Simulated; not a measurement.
# Tm2Ge2K2Se8, PBE: a self-consistent calculation at fixed positions

Program: an electronic-structure code (development build), plane waves with its own PAW datasets. The cell is a known structure type with other elements put in, at an estimated volume. It was generated, and needn't be a real material.

## Input

Lengths are in Å, energies in eV and positions fractional. Keys for the starting density, mixing and convergence are left out.

```yaml
crystal:
  lattice:
    - [6.616699, 0.0, 0.0]
    - [0.0, 6.835952, 0.0]
    - [-2.749677, 0.0, 8.427583]
  atoms:
    - { symbol: Tm, position: [0.23042, 0.48217, 0.55148] }
    - { symbol: Tm, position: [0.76958, 0.98217, 0.44852] }
    - { symbol: Ge, position: [0.77893, 0.51702, 0.67611] }
    - { symbol: Ge, position: [0.22107, 0.01702, 0.32389] }
    - { symbol: K, position: [0.26569, 0.5009, 0.06317] }
    - { symbol: K, position: [0.73431, 0.0009, 0.93683] }
    - { symbol: Se, position: [0.5771, 0.5186, 0.83662] }
    - { symbol: Se, position: [0.4229, 0.0186, 0.16338] }
    - { symbol: Se, position: [0.0282, 0.75584, 0.7201] }
    - { symbol: Se, position: [0.9718, 0.25584, 0.2799] }
    - { symbol: Se, position: [0.9861, 0.24658, 0.70269] }
    - { symbol: Se, position: [0.0139, 0.74658, 0.29731] }
    - { symbol: Se, position: [0.56673, 0.5804, 0.42636] }
    - { symbol: Se, position: [0.43327, 0.0804, 0.57364] }
kpoints:
  mp_grid: { grid: [3, 3, 2], shift: [0.5, 0.0, 0.0] }
magnetization:
  spin_polarized: false
scf:
  occupations: { method: fermi_dirac, width: 0.0296 }
  lower_state_search: "off"
hamiltonian:
  pseudopotentials: { kind: paw }
  xc: pbe
basis:
  ecutwfc: 420
```

## Result

- Free energy: -81253.6248 eV per cell, -5803.8303 eV per atom (its zero depends on the PAW datasets)
- Energy extrapolated to zero smearing: -81253.5461 eV per cell
- Valence electrons: 220
- k-points at the start of the run: 8
- Spin: not polarised

Electrons near each atom are the smooth valence density's integral over a sphere (radii in Å: Tm 1.40, Ge 1.40, K 1.40, Se 1.40). The spheres may overlap, only waves up to 11 Å⁻¹ are summed, and the values aren't ionic charges.

| Atom | Electrons |
|---|---|
| Tm 1 | 20.81 |
| Tm 2 | 20.81 |
| Ge 3 | 13.57 |
| Ge 4 | 13.57 |
| K 5 | 7.81 |
| K 6 | 7.81 |
| Se 7 | 15.17 |
| Se 8 | 15.17 |
| Se 9 | 15.14 |
| Se 10 | 15.14 |
| Se 11 | 15.15 |
| Se 12 | 15.15 |
| Se 13 | 15.16 |
| Se 14 | 15.16 |

Long-wave Fourier components of the smooth valence density, as its integral over the cell times exp(-iG·r), in electrons:

| h k l | d, Å | Re | Im |
|---|---|---|---|
| 0 0 1 | 8.428 | -63.6 | 0.00 |
| 1 0 0 | 6.290 | 13.3 | 0.00 |
| 1 0 -1 | 6.014 | 6.95 | 0.00 |
| 0 1 1 | 5.309 | 1.63 | -39.8 |
| 0 1 -1 | 5.309 | -1.63 | 39.8 |
| 1 1 0 | 4.629 | -6.27 | 6.03 |
| 1 -1 0 | 4.629 | 6.27 | 6.03 |
| 1 1 -1 | 4.515 | 11.0 | -17.4 |
| 1 -1 -1 | 4.515 | -11.0 | -17.4 |
| 1 0 1 | 4.426 | -27.1 | 0.00 |
| 0 0 2 | 4.214 | -17.3 | 0.00 |
| 1 0 -2 | 4.146 | -15.4 | 0.00 |
| 1 1 1 | 3.715 | 3.76 | -4.77 |
| 1 -1 1 | 3.715 | -3.76 | -4.77 |

This state isn't known to be the ground state.
